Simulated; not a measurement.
# Sr4Pd4Al2, r2SCAN: a self-consistent calculation at fixed positions

Program: an electronic-structure code (development build), plane waves with its own PAW datasets. The cell is strained, with displaced atoms. It was generated, and needn't be a real material.

## Input

Lengths are in Å, energies in eV and positions fractional. Keys for the starting density, mixing and convergence are left out.

```yaml
crystal:
  lattice:
    - [-5.288681, -0.004855, 3.19116]
    - [5.242283, 0.056029, 3.111206]
    - [0.022349, 8.101002, 3.217153]
  atoms:
    - { symbol: Sr, position: [0.331671, 0.650357, 0.107654] }
    - { symbol: Sr, position: [0.704487, 0.369144, 0.898815] }
    - { symbol: Sr, position: [0.406311, 0.543384, 0.600435] }
    - { symbol: Sr, position: [0.154099, 0.989841, 0.412979] }
    - { symbol: Pd, position: [0.774046, 0.057587, 0.243853] }
    - { symbol: Pd, position: [0.312006, 0.985543, 0.770093] }
    - { symbol: Pd, position: [0.849323, 0.982626, 0.74349] }
    - { symbol: Pd, position: [0.736209, 0.56341, 0.25615] }
    - { symbol: Al, position: [0.006962, 0.014112, 0.992976] }
    - { symbol: Al, position: [0.754928, 0.273131, 0.473321] }
kpoints:
  mp_grid: { grid: [4, 4, 3], shift: [0.5, 0.0, 0.0] }
magnetization:
  spin_polarized: false
scf:
  occupations: { method: fermi_dirac }
  lower_state_search: "off"
hamiltonian:
  pseudopotentials: { kind: paw }
  xc: r2scan
basis:
  ecutwfc: 500
```

## Result

- Free energy: -43250.4111 eV per cell, -4325.0411 eV per atom (its zero depends on the PAW datasets)
- Energy extrapolated to zero smearing: -43250.3231 eV per cell
- Valence electrons: 118
- k-points at the start of the run: 24
- Spin: not polarised

Electrons near each atom are the smooth valence density's integral over a sphere (radii in Å: Sr 1.40, Pd 1.40, Al 1.40). The spheres may overlap, only waves up to 11 Å⁻¹ are summed, and the values aren't ionic charges.

| Atom | Electrons |
|---|---|
| Sr 1 | 8.00 |
| Sr 2 | 8.01 |
| Sr 3 | 8.01 |
| Sr 4 | 8.01 |
| Pd 5 | 17.29 |
| Pd 6 | 17.26 |
| Pd 7 | 17.25 |
| Pd 8 | 17.32 |
| Al 9 | 2.10 |
| Al 10 | 2.03 |

Long-wave Fourier components of the smooth valence density, as its integral over the cell times exp(-iG·r), in electrons:

| h k l | d, Å | Re | Im |
|---|---|---|---|
| 0 0 1 | 8.074 | 0.79 | -0.08 |
| 1 -1 0 | 5.265 | 9.01 | -1.28 |
| 1 0 1 | 5.171 | 21.6 | 2.46 |
| 1 0 0 | 5.145 | -1.55 | 21.4 |
| 0 1 1 | 5.128 | -0.30 | 22.1 |
| 0 1 0 | 5.067 | 23.6 | 4.64 |
| 1 -1 -1 | 4.434 | -14.6 | -0.01 |
| 1 -1 1 | 4.387 | -5.43 | 0.25 |
| 0 0 2 | 4.037 | -45.6 | 2.45 |
| 1 0 2 | 3.843 | -9.27 | -21.0 |
| 0 1 2 | 3.841 | -17.8 | 6.71 |
| 1 0 -1 | 3.812 | -24.0 | 5.91 |
| 0 1 -1 | 3.765 | -5.21 | -21.1 |
| 1 -1 -2 | 3.222 | -26.1 | 2.00 |

This state isn't known to be the ground state.
